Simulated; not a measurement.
# Tm4Hg4, PBE: a self-consistent calculation at fixed positions

Program: an electronic-structure code (development build), plane waves with its own PAW datasets. The cell is strained, with displaced atoms. It was generated, and needn't be a real material.

## Input

Lengths are in Å, energies in eV and positions fractional. Keys for the starting density, mixing and convergence are left out.

```yaml
crystal:
  lattice:
    - [7.191347, 3.437661, 0.161579]
    - [-0.130464, 7.13625, 0.185103]
    - [0.034514, 0.092551, 3.456263]
  atoms:
    - { symbol: Tm, position: [0.259042, 0.151177, 0.508049], spin: 2.0 }
    - { symbol: Tm, position: [0.23452, 0.65713, 0.540551], spin: 2.0 }
    - { symbol: Tm, position: [0.775805, 0.375669, 0.429376], spin: 2.0 }
    - { symbol: Tm, position: [0.764715, 0.856534, 0.475589], spin: 2.0 }
    - { symbol: Hg, position: [0.028782, 0.937445, 0.081004], spin: 0.0 }
    - { symbol: Hg, position: [0.988634, 0.540774, 0.030676], spin: 0.0 }
    - { symbol: Hg, position: [0.50039, 0.214453, 0.936632], spin: 0.0 }
    - { symbol: Hg, position: [0.504827, 0.732681, 0.912901], spin: 0.0 }
kpoints:
  mp_grid: { grid: [3, 3, 5], shift: [0.5, 0.5, 0.5] }
magnetization:
  spin_polarized: true
scf:
  occupations: { method: gaussian, width: 0.0248 }
hamiltonian:
  pseudopotentials: { kind: paw }
  xc: pbe
basis:
  ecutwfc: 420
```

## Result

- Free energy: -106900.7590 eV per cell, -13362.5949 eV per atom (its zero depends on the PAW datasets)
- Energy extrapolated to zero smearing: -106900.7550 eV per cell
- Valence electrons: 172
- k-points at the start of the run: 23
- Spin: collinear
- Total spin moment of the cell: about 5.1 μB

Electrons near each atom are the smooth valence density's integral over a sphere (radii in Å: Tm 1.40, Hg 1.40). The spheres may overlap, only waves up to 11 Å⁻¹ are summed, and the values aren't ionic charges. The spin moments are the program's own, from other spheres that don't overlap.

| Atom | Electrons | Spin moment, μB |
|---|---|---|
| Tm 1 | 20.96 | 1.29 |
| Tm 2 | 21.14 | 1.30 |
| Tm 3 | 20.89 | 1.28 |
| Tm 4 | 21.06 | 1.29 |
| Hg 5 | 18.93 | 0.00 |
| Hg 6 | 18.92 | -0.01 |
| Hg 7 | 18.80 | -0.01 |
| Hg 8 | 18.79 | -0.01 |

Long-wave Fourier components of the smooth valence density, as the integral over the cell of the density times exp(-iG·r), in electrons:

| h k l | d, Å | Re | Im |
|---|---|---|---|
| 1 0 0 | 7.252 | 5.90 | -1.63 |
| 0 1 0 | 6.491 | 0.02 | 13.9 |
| 1 1 0 | 6.303 | -6.98 | 6.06 |
| 1 -1 0 | 4.071 | -4.33 | -16.7 |
| 2 1 0 | 3.933 | 9.11 | 1.52 |
| 2 0 0 | 3.626 | -11.6 | 3.40 |
| 1 2 0 | 3.563 | -15.1 | 23.1 |
| 0 0 1 | 3.452 | -15.0 | -1.55 |
| 0 2 0 | 3.245 | -19.4 | -3.99 |
| 2 2 0 | 3.152 | 5.17 | -7.93 |
| 1 0 1 | 3.143 | 9.34 | -21.0 |
| 1 1 1 | 3.102 | -1.09 | 0.88 |
| 0 1 1 | 3.099 | -5.16 | 3.21 |
| 1 0 -1 | 3.092 | -16.5 | 21.9 |

A later search on this cell and these settings reached a state 1.0 meV per atom lower, so the state above isn't the ground state. An open f shell has many self-consistent states, and a run often ends in a higher one.
